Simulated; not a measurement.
# Tl3Sr, a composed functional: a self-consistent calculation at fixed positions

Program: an electronic-structure code (development build), plane waves with its own PAW datasets. The cell is a known structure type with other elements put in, at an estimated volume. It was generated, and needn't be a real material.

## Input

Lengths are in Å, energies in eV and positions fractional. Keys for the starting density, mixing and convergence are left out.

```yaml
crystal:
  lattice:
    - [4.872568, 0.0, 0.0]
    - [0.0, 4.872568, 0.0]
    - [0.0, 0.0, 4.872568]
  atoms:
    - { symbol: Tl, position: [0.0, 0.5, 0.5] }
    - { symbol: Tl, position: [0.5, 0.0, 0.5] }
    - { symbol: Tl, position: [0.5, 0.5, 0.0] }
    - { symbol: Sr, position: [0.0, 0.0, 0.0] }
kpoints:
  mp_grid: { grid: [4, 4, 4], shift: [0.0, 0.0, 0.0] }
magnetization:
  spin_polarized: false
scf:
  occupations: { method: gaussian, width: 0.1479 }
  lower_state_search: "off"
hamiltonian:
  pseudopotentials: { kind: paw }
  xc: { exchange: r2scan, correlation: pbesol }
basis:
  ecutwfc: 500
```

## Result

- Free energy: -37981.9720 eV per cell, -9495.4930 eV per atom (its zero depends on the PAW datasets)
- Energy extrapolated to zero smearing: -37981.9538 eV per cell
- Valence electrons: 49
- k-points at the start of the run: 10
- Spin: not polarised

Electrons near each atom are the smooth valence density's integral over a sphere (radii in Å: Tl 1.40, Sr 1.40). The spheres may overlap, only waves up to 11 Å⁻¹ are summed, and the values aren't ionic charges.

| Atom | Electrons |
|---|---|
| Tl 1 | 11.30 |
| Tl 2 | 11.30 |
| Tl 3 | 11.30 |
| Sr 4 | 8.06 |

Long-wave Fourier components of the smooth valence density, as its integral over the cell times exp(-iG·r), in electrons:

| h k l | d, Å | Re | Im |
|---|---|---|---|
| 0 0 1 | 4.873 | -2.97 | 0.00 |
| 0 1 0 | 4.873 | -2.97 | 0.00 |
| 1 0 0 | 4.873 | -2.97 | 0.00 |
| 0 1 1 | 3.445 | -2.66 | 0.00 |
| 0 1 -1 | 3.445 | -2.66 | 0.00 |
| 1 0 1 | 3.445 | -2.66 | 0.00 |
| 1 0 -1 | 3.445 | -2.66 | 0.00 |
| 1 1 0 | 3.445 | -2.66 | 0.00 |
| 1 -1 0 | 3.445 | -2.66 | 0.00 |
| 1 1 1 | 2.813 | 23.5 | 0.00 |
| 1 1 -1 | 2.813 | 23.5 | 0.00 |
| 1 -1 1 | 2.813 | 23.5 | 0.00 |
| 1 -1 -1 | 2.813 | 23.5 | 0.00 |
| 0 0 2 | 2.436 | 19.4 | 0.00 |

This state isn't known to be the ground state.
